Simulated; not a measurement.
# Li4Be2Si2O8, PBE: a self-consistent calculation at fixed positions

Program: an electronic-structure code (development build), plane waves with its own PAW datasets. The cell matches entry 9013066 of the Crystallography Open Database, at 1.031 times its volume per atom.

## Input

Lengths are in Å, energies in eV and positions fractional. Keys for the starting density, mixing and convergence are left out.

```yaml
crystal:
  lattice:
    - [4.72733, 0.0, 0.0]
    - [0.0, 5.000061, 0.0]
    - [-0.035667, 0.0, 6.191893]
  atoms:
    - { symbol: Li, position: [0.0, 0.162, 0.56] }
    - { symbol: Li, position: [0.5, 0.838, 0.06] }
    - { symbol: Li, position: [0.5, 0.325, 0.735] }
    - { symbol: Li, position: [0.0, 0.675, 0.235] }
    - { symbol: Be, position: [0.52, 0.33, 0.245] }
    - { symbol: Be, position: [0.02, 0.67, 0.745] }
    - { symbol: Si, position: [0.0, 0.17, 0.0] }
    - { symbol: Si, position: [0.5, 0.83, 0.5] }
    - { symbol: O, position: [0.355, 0.16, 0.05] }
    - { symbol: O, position: [0.855, 0.84, 0.55] }
    - { symbol: O, position: [0.42, 0.15, 0.455] }
    - { symbol: O, position: [0.92, 0.85, 0.955] }
    - { symbol: O, position: [0.42, 0.65, 0.235] }
    - { symbol: O, position: [0.92, 0.35, 0.735] }
    - { symbol: O, position: [0.845, 0.345, 0.205] }
    - { symbol: O, position: [0.345, 0.655, 0.705] }
kpoints:
  mp_grid: { grid: [4, 4, 3], shift: [0.5, 0.5, 0.0] }
magnetization:
  spin_polarized: false
scf:
  occupations: { method: fermi_dirac }
  lower_state_search: "off"
hamiltonian:
  pseudopotentials: { kind: paw }
  xc: pbe
basis:
  ecutwfc: 420
```

## Result

- Free energy: -6833.0725 eV per cell, -427.0670 eV per atom (its zero depends on the PAW datasets)
- Energy extrapolated to zero smearing: -6833.0725 eV per cell
- Valence electrons: 72
- k-points at the start of the run: 12
- Spin: not polarised

Electrons near each atom are the smooth valence density's integral over a sphere (radii in Å: Li 1.40, Be 1.31, Si 1.40, O 0.95). The spheres may overlap, only waves up to 11 Å⁻¹ are summed, and the values aren't ionic charges.

| Atom | Electrons |
|---|---|
| Li 1 | 5.48 |
| Li 2 | 5.48 |
| Li 3 | 3.72 |
| Li 4 | 3.72 |
| Be 5 | 4.50 |
| Be 6 | 4.50 |
| Si 7 | 5.67 |
| Si 8 | 5.67 |
| O 9 | 5.86 |
| O 10 | 5.86 |
| O 11 | 5.86 |
| O 12 | 5.86 |
| O 13 | 5.83 |
| O 14 | 5.83 |
| O 15 | 5.86 |
| O 16 | 5.86 |

Long-wave Fourier components of the smooth valence density, as its integral over the cell times exp(-iG·r), in electrons:

| h k l | d, Å | Re | Im |
|---|---|---|---|
| 0 1 0 | 5.000 | 1.10 | 0.00 |
| 0 1 1 | 3.890 | -1.23 | -0.93 |
| 0 1 -1 | 3.890 | 1.23 | -0.93 |
| 1 0 -1 | 3.768 | 3.33 | -7.90 |
| 1 0 1 | 3.747 | 2.24 | 5.72 |
| 1 1 0 | 3.435 | 0.31 | -0.42 |
| 1 -1 0 | 3.435 | -0.31 | 0.42 |
| 0 0 2 | 3.096 | -1.70 | -10.8 |
| 1 1 -1 | 3.009 | 3.72 | -4.56 |
| 1 -1 -1 | 3.009 | 3.72 | -4.56 |
| 1 1 1 | 2.998 | -3.34 | 0.06 |
| 1 -1 1 | 2.998 | -3.34 | 0.06 |
| 0 1 2 | 2.632 | 20.4 | 2.54 |
| 0 1 -2 | 2.632 | 20.4 | -2.54 |

This state isn't known to be the ground state.
